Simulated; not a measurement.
# Co2Cl2O8, PBE +U: a self-consistent calculation at fixed positions

Program: an electronic-structure code (development build), plane waves with its own PAW datasets. The cell is a known structure type with other elements put in, at an estimated volume. It was generated, and needn't be a real material.

## Input

Lengths are in Å, energies in eV and positions fractional. Keys for the starting density, mixing and convergence are left out.

```yaml
crystal:
  lattice:
    - [3.4678971, 6.9357942, 3.4678971]
    - [3.4678971, 0.0, 3.4678971]
    - [-3.4678971, 0.0, 3.4678971]
  symmetry: { detect: false, time_reversal: true }
  atoms:
    - { symbol: Co, position: [0.0, 0.5, 0.5], spin: 3.0 }
    - { symbol: Co, position: [0.5, 0.5, 0.0], spin: 3.0 }
    - { symbol: Cl, position: [0.0, 0.0, 0.0] }
    - { symbol: Cl, position: [0.5, 0.0, 0.5] }
    - { symbol: O, position: [0.127, 0.127, 0.0] }
    - { symbol: O, position: [0.627, 0.127, 0.5] }
    - { symbol: O, position: [0.373, 0.127, 0.246] }
    - { symbol: O, position: [0.873, 0.127, 0.746] }
    - { symbol: O, position: [0.373, 0.127, 0.754] }
    - { symbol: O, position: [0.873, 0.127, 0.254] }
    - { symbol: O, position: [0.127, 0.619, 0.0] }
    - { symbol: O, position: [0.627, 0.619, 0.5] }
kpoints:
  mp_grid: { grid: [3, 5, 4], shift: [0.5, 0.5, 0.5] }
magnetization:
  spin_polarized: true
scf:
  occupations: { method: fermi_dirac }
  lower_state_search: standard
hamiltonian:
  pseudopotentials: { kind: paw }
  xc: pbe
  hubbard:
    projectors: all-electron-ortho-atomic
    sites:
      - { species: Co, l: d, u_eff: 5.98 }
      - { species: Cl, l: p, u_eff: 0.0 }
    v: [{ species: [Co, Cl], l: [d, p], v: 0.81, r_cut: 4.161 }]
basis:
  ecutwfc: 420
```

## Result

- Free energy: -16922.2335 eV per cell, -1410.1861 eV per atom (its zero depends on the PAW datasets)
- Energy extrapolated to zero smearing: -16922.2335 eV per cell
- Valence electrons: 96
- k-points at the start of the run: 30
- Spin: collinear
- Total spin moment of the cell: about 0.0 μB

Electrons near each atom are the smooth valence density's integral over a sphere (radii in Å: Co 1.39, Cl 1.28, O 0.95). The spheres may overlap, only waves up to 11 Å⁻¹ are summed, and the values aren't ionic charges. The spin moments are the program's own, from other spheres that don't overlap.

| Atom | Electrons | Spin moment, μB |
|---|---|---|
| Co 1 | 15.69 | 1.94 |
| Co 2 | 15.69 | -1.94 |
| Cl 3 | 9.47 | 0.00 |
| Cl 4 | 9.47 | 0.00 |
| O 5 | 5.78 | 0.00 |
| O 6 | 5.78 | 0.00 |
| O 7 | 5.78 | 0.00 |
| O 8 | 5.78 | 0.00 |
| O 9 | 5.78 | 0.00 |
| O 10 | 5.78 | 0.00 |
| O 11 | 5.78 | 0.00 |
| O 12 | 5.78 | 0.00 |

Long-wave Fourier components of the smooth valence density, as its integral over the cell times exp(-iG·r), in electrons:

| h k l | d, Å | Re | Im |
|---|---|---|---|
| 0 1 0 | 4.004 | -5.84 | -14.9 |
| 1 0 1 | 4.004 | -5.84 | -14.9 |
| 1 0 -1 | 4.004 | -5.84 | -14.9 |
| 2 1 0 | 4.004 | -5.84 | 14.9 |
| 1 1 1 | 3.468 | 33.3 | 0.00 |
| 2 0 0 | 3.468 | 33.3 | 0.00 |
| 1 1 -1 | 3.468 | 33.3 | 0.00 |
| 0 0 2 | 2.452 | 26.7 | 0.00 |
| 1 -1 1 | 2.452 | 26.7 | 0.00 |
| 1 -1 -1 | 2.452 | 26.7 | 0.00 |
| 2 2 0 | 2.452 | 26.7 | 0.00 |
| 3 1 1 | 2.452 | 26.7 | 0.00 |
| 3 1 -1 | 2.452 | 26.7 | 0.00 |
| 2 -1 0 | 2.091 | -26.5 | 9.08 |

This state isn't known to be the ground state.
